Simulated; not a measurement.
# O10I2Pb4, PBE: a self-consistent calculation at fixed positions

Program: an electronic-structure code (development build), plane waves with its own PAW datasets. The cell is a known structure type with other elements put in, at an estimated volume. It was generated, and needn't be a real material.

## Input

Lengths are in Å, energies in eV and positions fractional. Keys for the starting density, mixing and convergence are left out.

```yaml
crystal:
  lattice:
    - [0.0, 5.999506, 0.0]
    - [7.294249, -2.999753, 0.0]
    - [3.255435, 0.0, -6.708772]
  atoms:
    - { symbol: O, position: [0.2535, 0.0, 0.0] }
    - { symbol: O, position: [0.7465, 0.0, 0.0] }
    - { symbol: O, position: [0.715, 0.43, 0.7085] }
    - { symbol: O, position: [0.285, 0.57, 0.2915] }
    - { symbol: I, position: [0.8317, 0.6634, 0.6586] }
    - { symbol: I, position: [0.1683, 0.3366, 0.3414] }
    - { symbol: Pb, position: [0.5255, 0.051, 0.7269] }
    - { symbol: Pb, position: [0.4745, 0.949, 0.2731] }
    - { symbol: O, position: [0.1024, 0.2048, 0.5736] }
    - { symbol: O, position: [0.8976, 0.7952, 0.4264] }
    - { symbol: O, position: [0.0693, 0.712, 0.7526] }
    - { symbol: O, position: [0.3573, 0.288, 0.2474] }
    - { symbol: O, position: [0.9307, 0.288, 0.2474] }
    - { symbol: O, position: [0.6427, 0.712, 0.7526] }
    - { symbol: Pb, position: [0.1473, 0.2946, 0.8913] }
    - { symbol: Pb, position: [0.8527, 0.7054, 0.1087] }
kpoints:
  mp_grid: { grid: [4, 3, 3], shift: [0.5, 0.5, 0.5] }
magnetization:
  spin_polarized: false
scf:
  occupations: { method: gaussian, width: 0.0768 }
  lower_state_search: "off"
hamiltonian:
  pseudopotentials: { kind: paw }
  xc: pbe
total_charge: 2
basis:
  ecutwfc: 420
```

## Result

- Free energy: -68313.2084 eV per cell, -4269.5755 eV per atom (its zero depends on the PAW datasets)
- Energy extrapolated to zero smearing: -68313.2084 eV per cell
- Valence electrons: 148
- k-points at the start of the run: 18
- Spin: not polarised

Electrons near each atom are the smooth valence density's integral over a sphere (radii in Å: O 0.95, I 1.40, Pb 1.40). The spheres may overlap, only waves up to 11 Å⁻¹ are summed, and the values aren't ionic charges.

| Atom | Electrons |
|---|---|
| O 1 | 5.51 |
| O 2 | 5.51 |
| O 3 | 6.04 |
| O 4 | 6.04 |
| I 5 | 19.91 |
| I 6 | 19.91 |
| Pb 7 | 11.70 |
| Pb 8 | 11.70 |
| O 9 | 6.05 |
| O 10 | 6.05 |
| O 11 | 6.04 |
| O 12 | 6.04 |
| O 13 | 6.04 |
| O 14 | 6.04 |
| Pb 15 | 11.69 |
| Pb 16 | 11.69 |

Long-wave Fourier components of the smooth valence density, as its integral over the cell times exp(-iG·r), in electrons:

| h k l | d, Å | Re | Im |
|---|---|---|---|
| 0 0 1 | 6.709 | -2.11 | 0.00 |
| 0 1 0 | 6.562 | -0.10 | 0.00 |
| 0 1 1 | 6.249 | -0.80 | 0.00 |
| 1 -1 0 | 5.457 | 14.3 | 0.00 |
| 1 0 0 | 5.457 | 14.3 | 0.00 |
| 1 0 1 | 4.668 | -24.4 | 0.00 |
| 1 -1 -1 | 4.668 | -24.4 | 0.00 |
| 0 1 -1 | 3.914 | 21.2 | 0.00 |
| 1 0 -1 | 3.901 | 19.4 | 0.00 |
| 1 -1 1 | 3.901 | 19.4 | 0.00 |
| 0 1 2 | 3.716 | 34.7 | 0.00 |
| 1 1 1 | 3.714 | 9.43 | 0.00 |
| 1 -2 -1 | 3.714 | 9.43 | 0.00 |
| 0 2 1 | 3.641 | 33.1 | 0.00 |

This state isn't known to be the ground state.
